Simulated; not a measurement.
# Li2ZrTeO6F4Mn2, PBE: a self-consistent calculation at fixed positions

Program: an electronic-structure code (development build), plane waves with its own PAW datasets. The cell is a stack of two films. It was generated, and needn't be a real material.

## Input

Lengths are in Å, energies in eV and positions fractional. Keys for the starting density, mixing and convergence are left out.

```yaml
crystal:
  lattice:
    - [5.281398, -0.025088, 0.105684]
    - [-0.024301, 4.937185, 0.050395]
    - [0.159381, 0.078468, 7.930396]
  atoms:
    - { symbol: Li, position: [0.258482, 0.131743, 0.386265] }
    - { symbol: Li, position: [0.716423, 0.626882, 0.414828] }
    - { symbol: Zr, position: [0.20866, 0.628113, 0.163846] }
    - { symbol: Te, position: [0.693703, 0.118916, 0.168989] }
    - { symbol: O, position: [0.498975, 0.819974, 0.250725] }
    - { symbol: O, position: [0.38107, 0.28855, 0.116077] }
    - { symbol: O, position: [0.654578, 0.24333, 0.429366] }
    - { symbol: O, position: [0.005347, 0.931446, 0.247725] }
    - { symbol: O, position: [0.155716, 0.488157, 0.421462] }
    - { symbol: O, position: [0.898763, 0.460572, 0.103823] }
    - { symbol: F, position: [0.48207, 0.836865, 0.643054] }
    - { symbol: F, position: [0.37246, 0.328678, 0.834624] }
    - { symbol: F, position: [0.868105, 0.224008, 0.650292] }
    - { symbol: F, position: [0.970853, 0.731442, 0.841921] }
    - { symbol: Mn, position: [0.171132, 0.525162, 0.643037] }
    - { symbol: Mn, position: [0.67464, 0.029137, 0.842589] }
kpoints:
  mp_grid: { grid: [4, 4, 3], shift: [0.0, 0.0, 0.5] }
magnetization:
  spin_polarized: false
scf:
  occupations: { method: fermi_dirac }
  lower_state_search: "off"
hamiltonian:
  pseudopotentials: { kind: paw }
  xc: pbe
basis:
  ecutwfc: 420
```

## Result

- Free energy: -26005.2572 eV per cell, -1625.3286 eV per atom (its zero depends on the PAW datasets)
- Energy extrapolated to zero smearing: -26004.9080 eV per cell
- Valence electrons: 128
- k-points at the start of the run: 26
- Spin: not polarised

Electrons near each atom are the smooth valence density's integral over a sphere (radii in Å: Li 1.40, Zr 1.40, Te 1.40, O 0.95, F 0.96, Mn 1.40). The spheres may overlap, only waves up to 11 Å⁻¹ are summed, and the values aren't ionic charges.

| Atom | Electrons |
|---|---|
| Li 1 | 3.34 |
| Li 2 | 3.07 |
| Zr 3 | 10.90 |
| Te 4 | 14.81 |
| O 5 | 5.88 |
| O 6 | 5.81 |
| O 7 | 5.51 |
| O 8 | 5.79 |
| O 9 | 5.68 |
| O 10 | 5.75 |
| F 11 | 6.62 |
| F 12 | 6.63 |
| F 13 | 6.61 |
| F 14 | 6.63 |
| Mn 15 | 14.48 |
| Mn 16 | 14.08 |

Long-wave Fourier components of the smooth valence density, as its integral over the cell times exp(-iG·r), in electrons:

| h k l | d, Å | Re | Im |
|---|---|---|---|
| 0 0 1 | 7.924 | 4.63 | -4.08 |
| 1 0 0 | 5.278 | -2.36 | 3.41 |
| 0 1 0 | 4.936 | -0.91 | -8.17 |
| 1 0 1 | 4.477 | -3.01 | 11.6 |
| 1 0 -1 | 4.314 | -4.39 | 7.87 |
| 0 1 1 | 4.229 | 9.22 | -5.12 |
| 0 1 -1 | 4.152 | 11.5 | 0.40 |
| 0 0 2 | 3.962 | -26.4 | -15.6 |
| 1 -1 0 | 3.624 | -32.0 | 24.6 |
| 1 1 0 | 3.587 | -5.27 | 41.5 |
| 1 1 1 | 3.321 | -9.15 | 4.08 |
| 1 -1 1 | 3.312 | -6.17 | -8.68 |
| 1 -1 -1 | 3.280 | 12.9 | -9.28 |
| 1 0 2 | 3.232 | -8.00 | -6.59 |

This state isn't known to be the ground state.
